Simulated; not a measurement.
# Mg2Pd4B4, PBE: a self-consistent calculation at fixed positions

Program: an electronic-structure code (development build), plane waves with its own PAW datasets. The cell is a known structure type with other elements put in, then strained and with its atoms displaced. It was generated, and needn't be a real material.

## Input

Lengths are in Å, energies in eV and positions fractional. Keys for the starting density, mixing and convergence are left out.

```yaml
crystal:
  lattice:
    - [6.185539, -0.079982, 0.077145]
    - [-0.079982, 6.288155, 0.005703]
    - [0.038499, 0.002846, 3.243437]
  atoms:
    - { symbol: Mg, position: [0.975011, 0.009826, 0.97015] }
    - { symbol: Mg, position: [0.52573, 0.463466, 0.910792] }
    - { symbol: Pd, position: [0.347423, 0.842151, 0.971914] }
    - { symbol: Pd, position: [0.130617, 0.313533, 0.066194] }
    - { symbol: Pd, position: [0.598636, 0.119117, 0.089634] }
    - { symbol: Pd, position: [0.899868, 0.653136, 0.964818] }
    - { symbol: B, position: [0.180959, 0.66728, 0.440696] }
    - { symbol: B, position: [0.337937, 0.185462, 0.537984] }
    - { symbol: B, position: [0.85067, 0.300839, 0.464679] }
    - { symbol: B, position: [0.666663, 0.803955, 0.524644] }
kpoints:
  mp_grid: { grid: [3, 3, 6], shift: [0.5, 0.0, 0.5] }
magnetization:
  spin_polarized: false
scf:
  occupations: { method: fermi_dirac, width: 0.0593 }
  lower_state_search: "off"
hamiltonian:
  pseudopotentials: { kind: paw }
  xc: pbe
basis:
  ecutwfc: 420
```

## Result

- Free energy: -32356.7753 eV per cell, -3235.6775 eV per atom (its zero depends on the PAW datasets)
- Energy extrapolated to zero smearing: -32356.7579 eV per cell
- Valence electrons: 104
- k-points at the start of the run: 27
- Spin: not polarised

Electrons near each atom are the smooth valence density's integral over a sphere (radii in Å: Mg 1.40, Pd 1.40, B 1.15). The spheres may overlap, only waves up to 11 Å⁻¹ are summed, and the values aren't ionic charges.

| Atom | Electrons |
|---|---|
| Mg 1 | 9.88 |
| Mg 2 | 9.38 |
| Pd 3 | 17.63 |
| Pd 4 | 17.71 |
| Pd 5 | 17.69 |
| Pd 6 | 17.50 |
| B 7 | 2.53 |
| B 8 | 2.62 |
| B 9 | 2.50 |
| B 10 | 2.39 |

Long-wave Fourier components of the smooth valence density, as its integral over the cell times exp(-iG·r), in electrons:

| h k l | d, Å | Re | Im |
|---|---|---|---|
| 0 1 0 | 6.287 | 5.18 | -1.86 |
| 1 0 0 | 6.183 | 1.63 | -3.47 |
| 1 -1 0 | 4.466 | -8.53 | -3.37 |
| 1 1 0 | 4.353 | -10.0 | 1.75 |
| 0 0 1 | 3.243 | 53.7 | -1.71 |
| 0 2 0 | 3.143 | -7.03 | -1.88 |
| 2 0 0 | 3.091 | 13.7 | -0.35 |
| 1 0 1 | 2.901 | 2.25 | -2.89 |
| 0 1 1 | 2.885 | -6.95 | -4.17 |
| 0 1 -1 | 2.879 | 14.8 | 5.53 |
| 1 0 -1 | 2.843 | 3.36 | -2.17 |
| 1 -2 0 | 2.832 | -29.2 | 12.9 |
| 2 -1 0 | 2.803 | 30.4 | 5.09 |
| 1 2 0 | 2.773 | 17.4 | 5.56 |

This state isn't known to be the ground state.
